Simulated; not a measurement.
# Zn2Cl2Ba2, RPBE: a self-consistent calculation at fixed positions

Program: an electronic-structure code (development build), plane waves with its own PAW datasets. The cell is a known structure type with other elements put in, at an estimated volume. It was generated, and needn't be a real material.

## Input

Lengths are in Å, energies in eV and positions fractional. Keys for the starting density, mixing and convergence are left out.

```yaml
crystal:
  lattice:
    - [4.767735, 0.0, 0.0]
    - [-2.383868, 4.128982, 0.0]
    - [0.0, 0.0, 9.654639]
  atoms:
    - { symbol: Zn, position: [0.3333, 0.6667, 0.75] }
    - { symbol: Zn, position: [0.6666, 0.3333, 0.25] }
    - { symbol: Cl, position: [0.3333, 0.6667, 0.25] }
    - { symbol: Cl, position: [0.6666, 0.3333, 0.75] }
    - { symbol: Ba, position: [0.0, 0.0, 0.0] }
    - { symbol: Ba, position: [0.0, 0.0, 0.5] }
kpoints:
  mp_grid: { grid: [4, 4, 2], shift: [0.0, 0.0, 0.5] }
magnetization:
  spin_polarized: false
scf:
  occupations: { method: fermi_dirac }
  lower_state_search: "off"
hamiltonian:
  pseudopotentials: { kind: paw }
  xc: rpbe
basis:
  ecutwfc: 420
```

## Result

- Free energy: -20738.0468 eV per cell, -3456.3411 eV per atom (its zero depends on the PAW datasets)
- Energy extrapolated to zero smearing: -20737.9592 eV per cell
- Valence electrons: 58
- k-points at the start of the run: 7
- Spin: not polarised

Electrons near each atom are the smooth valence density's integral over a sphere (radii in Å: Zn 1.40, Cl 1.28, Ba 1.40). The spheres may overlap, only waves up to 11 Å⁻¹ are summed, and the values aren't ionic charges.

| Atom | Electrons |
|---|---|
| Zn 1 | 11.06 |
| Zn 2 | 11.06 |
| Cl 3 | 6.19 |
| Cl 4 | 6.19 |
| Ba 5 | 7.34 |
| Ba 6 | 7.34 |

Long-wave Fourier components of the smooth valence density, as its integral over the cell times exp(-iG·r), in electrons:

| h k l | d, Å | Re | Im |
|---|---|---|---|
| 0 0 2 | 4.827 | -18.8 | 0.00 |
| 0 1 0 | 4.129 | -4.26 | 0.00 |
| 1 0 0 | 4.129 | -4.27 | 0.00 |
| 1 -1 0 | 4.129 | -4.27 | 0.00 |
| 0 1 1 | 3.796 | -8.52 | 0.00 |
| 0 1 -1 | 3.796 | 8.52 | 0.00 |
| 1 0 1 | 3.796 | 8.52 | 0.00 |
| 1 0 -1 | 3.796 | -8.52 | 0.00 |
| 1 -1 1 | 3.796 | -8.52 | 0.00 |
| 1 -1 -1 | 3.796 | 8.52 | 0.00 |
| 0 1 2 | 3.138 | 19.8 | 0.00 |
| 0 1 -2 | 3.138 | 19.8 | 0.00 |
| 1 0 2 | 3.138 | 19.8 | 0.00 |
| 1 0 -2 | 3.138 | 19.8 | 0.00 |

This state isn't known to be the ground state.
